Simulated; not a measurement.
# S4GeHgCu2, PBE +U with spin-orbit coupling: a self-consistent calculation at fixed positions

Program: an electronic-structure code (development build), plane waves with its own PAW datasets. The cell is strained, with displaced atoms. It was generated, and needn't be a real material.

## Input

Lengths are in Å, energies in eV and positions fractional. Keys for the starting density, mixing and convergence are left out.

```yaml
crystal:
  lattice:
    - [0.006891, 5.444721, -0.004029]
    - [5.439297, 0.006891, 0.005991]
    - [2.717339, 2.729677, -5.208916]
  atoms:
    - { symbol: S, position: [0.409927, 0.39724, 0.721066] }
    - { symbol: S, position: [0.612723, 0.132365, 0.260267] }
    - { symbol: S, position: [0.859222, 0.873231, 0.74149] }
    - { symbol: S, position: [0.147332, 0.591187, 0.25953] }
    - { symbol: Ge, position: [0.491539, 0.50281, 0.008491] }
    - { symbol: Hg, position: [0.999359, 0.988222, 0.989981] }
    - { symbol: Cu, position: [0.756644, 0.240979, 0.491353], spin: 1, spin_axis: [0.41945, 0.42136, -0.80406] }
    - { symbol: Cu, position: [0.248642, 0.742323, 0.511672], spin: 1, spin_axis: [0.41945, 0.42136, -0.80406] }
kpoints:
  mp_grid: { grid: [4, 4, 4], shift: [0.5, 0.0, 0.0] }
magnetization:
  noncollinear: true
  spin_orbit: true
scf:
  occupations: { method: fermi_dirac }
hamiltonian:
  pseudopotentials: { kind: paw_fr }
  xc: pbe
  hubbard:
    projectors: all-electron-ortho-atomic
    sites: [{ species: Cu, l: d, u_eff: 5.63 }]
basis:
  ecutwfc: 420
```

## Result

- Free energy: -35009.4120 eV per cell, -4376.1765 eV per atom (its zero depends on the PAW datasets)
- Energy extrapolated to zero smearing: -35009.4118 eV per cell
- Valence electrons: 96
- k-points at the start of the run: 64
- Spin: spinor wavefunctions, with every site's spin moment under 0.01 μB

Electrons near each atom are the smooth valence density's integral over a sphere (radii in Å: S 1.32, Ge 1.40, Hg 1.40, Cu 1.40). The spheres may overlap, only waves up to 11 Å⁻¹ are summed, and the values aren't ionic charges.

| Atom | Electrons |
|---|---|
| S 1 | 5.44 |
| S 2 | 5.47 |
| S 3 | 5.54 |
| S 4 | 5.55 |
| Ge 5 | 13.29 |
| Hg 6 | 18.76 |
| Cu 7 | 18.96 |
| Cu 8 | 18.79 |

Eigenvalues of the Hubbard occupation matrices (spin and orbital together):

- Cu 7 3d: 0.98 0.98 0.98 0.98 0.99 0.99 0.99 0.99 0.99 0.99
- Cu 8 3d: 0.98 0.98 0.99 0.99 0.99 0.99 0.99 0.99 0.99 0.99

Long-wave Fourier components of the smooth valence density, as its integral over the cell times exp(-iG·r), in electrons:

| h k l | d, Å | Re | Im |
|---|---|---|---|
| 0 0 1 | 5.210 | -7.30 | 0.69 |
| 1 0 1 | 4.829 | 4.81 | 1.17 |
| 0 1 0 | 4.826 | 3.59 | 1.04 |
| 1 0 0 | 4.823 | 3.89 | -0.19 |
| 0 1 1 | 4.817 | 1.33 | 3.66 |
| 1 1 1 | 3.853 | -6.64 | 1.01 |
| 1 -1 0 | 3.843 | -6.39 | 2.79 |
| 1 1 0 | 3.099 | 52.5 | 13.2 |
| 1 1 2 | 3.097 | 51.9 | -8.56 |
| 1 -1 1 | 3.097 | 52.3 | 8.50 |
| 1 -1 -1 | 3.089 | 50.8 | -13.0 |
| 0 1 -1 | 2.930 | 5.64 | -0.09 |
| 1 0 2 | 2.930 | 0.32 | 2.42 |
| 1 0 -1 | 2.926 | 1.64 | -1.46 |

This state isn't known to be the ground state.
